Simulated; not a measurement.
# O2Mn8Ba3Pr, PBEsol: a self-consistent calculation at fixed positions

Program: an electronic-structure code (development build), plane waves with its own PAW datasets. The cell is a crystal's, with a point defect. It was generated, and needn't be a real material.

## Input

Lengths are in Å, energies in eV and positions fractional. Keys for the starting density, mixing and convergence are left out.

```yaml
crystal:
  lattice:
    - [4.355625, -0.011171, 0.00102]
    - [-2.187487, 3.778961, -0.006857]
    - [0.004341, -0.031181, 18.494093]
  atoms:
    - { symbol: O, position: [0.346896, 0.695636, 0.756606] }
    - { symbol: O, position: [0.622563, 0.307082, 0.250821] }
    - { symbol: Mn, position: [0.342083, 0.663013, 0.393356] }
    - { symbol: Mn, position: [0.655613, 0.334102, 0.892846] }
    - { symbol: Mn, position: [0.348664, 0.680825, 0.108466] }
    - { symbol: Mn, position: [0.73494, 0.375278, 0.620592] }
    - { symbol: Ba, position: [0.994307, 0.020778, 0.258453] }
    - { symbol: Ba, position: [0.993665, 0.982358, 0.746647] }
    - { symbol: Pr, position: [0.022534, 0.004929, 0.999251] }
    - { symbol: Ba, position: [0.961651, 0.03325, 0.507016] }
    - { symbol: Mn, position: [0.320394, 0.666304, 0.647774] }
    - { symbol: Mn, position: [0.61042, 0.299614, 0.153207] }
    - { symbol: Mn, position: [0.342581, 0.700319, 0.845027] }
    - { symbol: Mn, position: [0.6948, 0.329005, 0.349374] }
kpoints:
  mp_grid: { grid: [5, 5, 1], shift: [0.0, 0.0, 0.5] }
magnetization:
  spin_polarized: false
scf:
  occupations: { method: fermi_dirac, width: 0.0152 }
  lower_state_search: "off"
hamiltonian:
  pseudopotentials: { kind: paw }
  xc: pbesol
basis:
  ecutwfc: 420
```

## Result

- Free energy: -56486.6786 eV per cell, -4034.7628 eV per atom (its zero depends on the PAW datasets)
- Energy extrapolated to zero smearing: -56486.6669 eV per cell
- Valence electrons: 175
- k-points at the start of the run: 13
- Spin: not polarised

Electrons near each atom are the smooth valence density's integral over a sphere (radii in Å: O 0.95, Mn 1.40, Ba 1.40, Pr 1.40). The spheres may overlap, only waves up to 11 Å⁻¹ are summed, and the values aren't ionic charges.

| Atom | Electrons |
|---|---|
| O 1 | 5.84 |
| O 2 | 5.78 |
| Mn 3 | 14.19 |
| Mn 4 | 14.16 |
| Mn 5 | 14.17 |
| Mn 6 | 14.37 |
| Ba 7 | 7.56 |
| Ba 8 | 7.56 |
| Pr 9 | 10.29 |
| Ba 10 | 7.41 |
| Mn 11 | 14.55 |
| Mn 12 | 14.72 |
| Mn 13 | 15.28 |
| Mn 14 | 14.70 |

Long-wave Fourier components of the smooth valence density, as its integral over the cell times exp(-iG·r), in electrons:

| h k l | d, Å | Re | Im |
|---|---|---|---|
| 0 0 1 | 18.494 | 2.47 | 1.31 |
| 0 0 2 | 9.247 | -17.3 | -0.24 |
| 0 0 3 | 6.165 | 5.77 | -0.41 |
| 0 0 4 | 4.623 | -49.5 | 0.79 |
| 1 -1 0 | 3.781 | -33.0 | 1.57 |
| 0 1 0 | 3.773 | -25.3 | 0.76 |
| 1 0 0 | 3.764 | -29.8 | 0.07 |
| 1 -1 1 | 3.706 | -7.64 | -10.1 |
| 1 -1 -1 | 3.703 | 18.1 | -2.88 |
| 0 1 -1 | 3.700 | 27.3 | 1.73 |
| 0 0 5 | 3.699 | 3.34 | -2.76 |
| 0 1 1 | 3.695 | -12.9 | -3.01 |
| 1 0 -1 | 3.689 | -18.8 | -9.91 |
| 1 0 1 | 3.688 | 6.73 | 1.44 |

This state isn't known to be the ground state.
